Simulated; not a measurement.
# H2Pb2B2, r2SCAN: a self-consistent calculation at fixed positions

Program: an electronic-structure code (development build), plane waves with its own PAW datasets. The cell is a known structure type with other elements put in, at an estimated volume. It was generated, and needn't be a real material.

## Input

Lengths are in Å, energies in eV and positions fractional. Keys for the starting density, mixing and convergence are left out.

```yaml
crystal:
  lattice:
    - [3.377946, 0.0, 0.0]
    - [1.688973, -7.335922, 0.0]
    - [0.0, 0.0, -3.27286]
  atoms:
    - { symbol: H, position: [0.91002, 0.17996, 0.75] }
    - { symbol: H, position: [0.08998, 0.82004, 0.25] }
    - { symbol: Pb, position: [0.30058, 0.39884, 0.25] }
    - { symbol: Pb, position: [0.69942, 0.60116, 0.75] }
    - { symbol: B, position: [0.4645, 0.071, 0.25] }
    - { symbol: B, position: [0.5355, 0.929, 0.75] }
kpoints:
  mp_grid: { grid: [6, 3, 6], shift: [0.5, 0.0, 0.5] }
magnetization:
  spin_polarized: false
scf:
  occupations: { method: fermi_dirac }
  lower_state_search: "off"
hamiltonian:
  pseudopotentials: { kind: paw }
  xc: r2scan
basis:
  ecutwfc: 500
```

## Result

- Free energy: -24177.2108 eV per cell, -4029.5351 eV per atom (its zero depends on the PAW datasets)
- Energy extrapolated to zero smearing: -24177.1927 eV per cell
- Valence electrons: 36
- k-points at the start of the run: 27
- Spin: not polarised

Electrons near each atom are the smooth valence density's integral over a sphere (radii in Å: H 0.66, Pb 1.40, B 1.15). The spheres may overlap, only waves up to 11 Å⁻¹ are summed, and the values aren't ionic charges.

| Atom | Electrons |
|---|---|
| H 1 | 0.51 |
| H 2 | 0.51 |
| Pb 3 | 12.36 |
| Pb 4 | 12.36 |
| B 5 | 2.42 |
| B 6 | 2.42 |

Long-wave Fourier components of the smooth valence density, as its integral over the cell times exp(-iG·r), in electrons:

| h k l | d, Å | Re | Im |
|---|---|---|---|
| 0 1 0 | 7.336 | -14.3 | 0.00 |
| 0 2 0 | 3.668 | 6.51 | 0.00 |
| 1 0 0 | 3.292 | -6.90 | 0.00 |
| 1 1 0 | 3.292 | -6.91 | 0.00 |
| 0 1 1 | 2.989 | -8.64 | 0.00 |
| 0 1 -1 | 2.989 | 8.64 | 0.00 |
| 1 2 0 | 2.779 | 9.21 | 0.00 |
| 1 -1 0 | 2.779 | 9.21 | 0.00 |
| 0 3 0 | 2.445 | 3.01 | 0.00 |
| 0 2 1 | 2.442 | 10.9 | 0.00 |
| 0 2 -1 | 2.442 | -10.9 | 0.00 |
| 1 0 1 | 2.321 | -11.2 | 0.00 |
| 1 0 -1 | 2.321 | 11.2 | 0.00 |
| 1 1 1 | 2.321 | 11.2 | 0.00 |

This state isn't known to be the ground state.
